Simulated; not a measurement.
# Li6Sm2Hg4, PBE +U: a self-consistent calculation at fixed positions

Program: an electronic-structure code (development build), plane waves with its own PAW datasets. The cell is a known structure type with other elements put in, at an estimated volume. It was generated, and needn't be a real material.

## Input

Lengths are in Å, energies in eV and positions fractional. Keys for the starting density, mixing and convergence are left out.

```yaml
crystal:
  lattice:
    - [2.28111294, 3.9509999, 0.0]
    - [-2.28111294, 3.9509999, 0.0]
    - [0.0, 0.0, 14.47861375]
  atoms:
    - { symbol: Li, position: [0.3333, 0.3334, 0.324] }
    - { symbol: Li, position: [0.3333, 0.3334, 0.824] }
    - { symbol: Li, position: [0.6667, 0.6666, 0.176] }
    - { symbol: Li, position: [0.6667, 0.6666, 0.676] }
    - { symbol: Li, position: [0.0, 0.0, 0.25] }
    - { symbol: Li, position: [0.0, 0.0, 0.75] }
    - { symbol: Sm, position: [0.0, 0.0, 0.0] }
    - { symbol: Sm, position: [0.0, 0.0, 0.5] }
    - { symbol: Hg, position: [0.3333, 0.3334, 0.12396] }
    - { symbol: Hg, position: [0.3333, 0.3334, 0.62396] }
    - { symbol: Hg, position: [0.6667, 0.6666, 0.37604] }
    - { symbol: Hg, position: [0.6667, 0.6666, 0.87604] }
kpoints:
  mp_grid: { grid: [5, 5, 2], shift: [0.0, 0.0, 0.5] }
magnetization:
  spin_polarized: true
scf:
  occupations: { method: fermi_dirac, width: 0.0695 }
hamiltonian:
  pseudopotentials: { kind: paw }
  xc: pbe
  hubbard:
    projectors: all-electron-ortho-atomic
    sites: [{ species: Sm, l: f, u_eff: 5.26 }]
basis:
  ecutwfc: 420
```

## Result

- Free energy: -72973.7667 eV per cell, -6081.1472 eV per atom (its zero depends on the PAW datasets)
- Energy extrapolated to zero smearing: -72973.7101 eV per cell
- Valence electrons: 130
- k-points at the start of the run: 15
- Spin: collinear
- Total spin moment of the cell: about 13.0 μB

Electrons near each atom are the smooth valence density's integral over a sphere (radii in Å: Li 1.40, Sm 1.40, Hg 1.40). The spheres may overlap, only waves up to 11 Å⁻¹ are summed, and the values aren't ionic charges. The spin moments are the program's own, from other spheres that don't overlap.

| Atom | Electrons | Spin moment, μB |
|---|---|---|
| Li 1 | 2.73 | 0.02 |
| Li 2 | 2.73 | 0.02 |
| Li 3 | 2.73 | 0.02 |
| Li 4 | 2.73 | 0.02 |
| Li 5 | 2.58 | 0.03 |
| Li 6 | 2.58 | 0.03 |
| Sm 7 | 13.81 | 5.92 |
| Sm 8 | 13.81 | 5.92 |
| Hg 9 | 18.65 | 0.02 |
| Hg 10 | 18.65 | 0.02 |
| Hg 11 | 18.65 | 0.02 |
| Hg 12 | 18.65 | 0.02 |

Long-wave Fourier components of the smooth valence density, as its integral over the cell times exp(-iG·r), in electrons:

| h k l | d, Å | Re | Im |
|---|---|---|---|
| 0 0 2 | 7.239 | 17.4 | 0.00 |
| 0 1 0 | 3.951 | -8.33 | 0.00 |
| 1 0 0 | 3.951 | -8.29 | 0.00 |
| 1 1 0 | 3.951 | -8.29 | 0.00 |
| 0 0 4 | 3.620 | -34.9 | 0.00 |
| 0 1 2 | 3.468 | -24.7 | 0.00 |
| 0 1 -2 | 3.468 | 60.6 | 0.00 |
| 1 0 2 | 3.468 | -24.7 | 0.00 |
| 1 0 -2 | 3.468 | 60.6 | 0.00 |
| 1 1 2 | 3.468 | 60.6 | 0.00 |
| 1 1 -2 | 3.468 | -24.7 | 0.00 |
| 0 1 4 | 2.669 | 35.7 | 0.00 |
| 0 1 -4 | 2.669 | 49.2 | 0.00 |
| 1 0 4 | 2.669 | 35.7 | 0.00 |

This state isn't known to be the ground state. An open f shell has many self-consistent states, and a run often ends in a higher one.
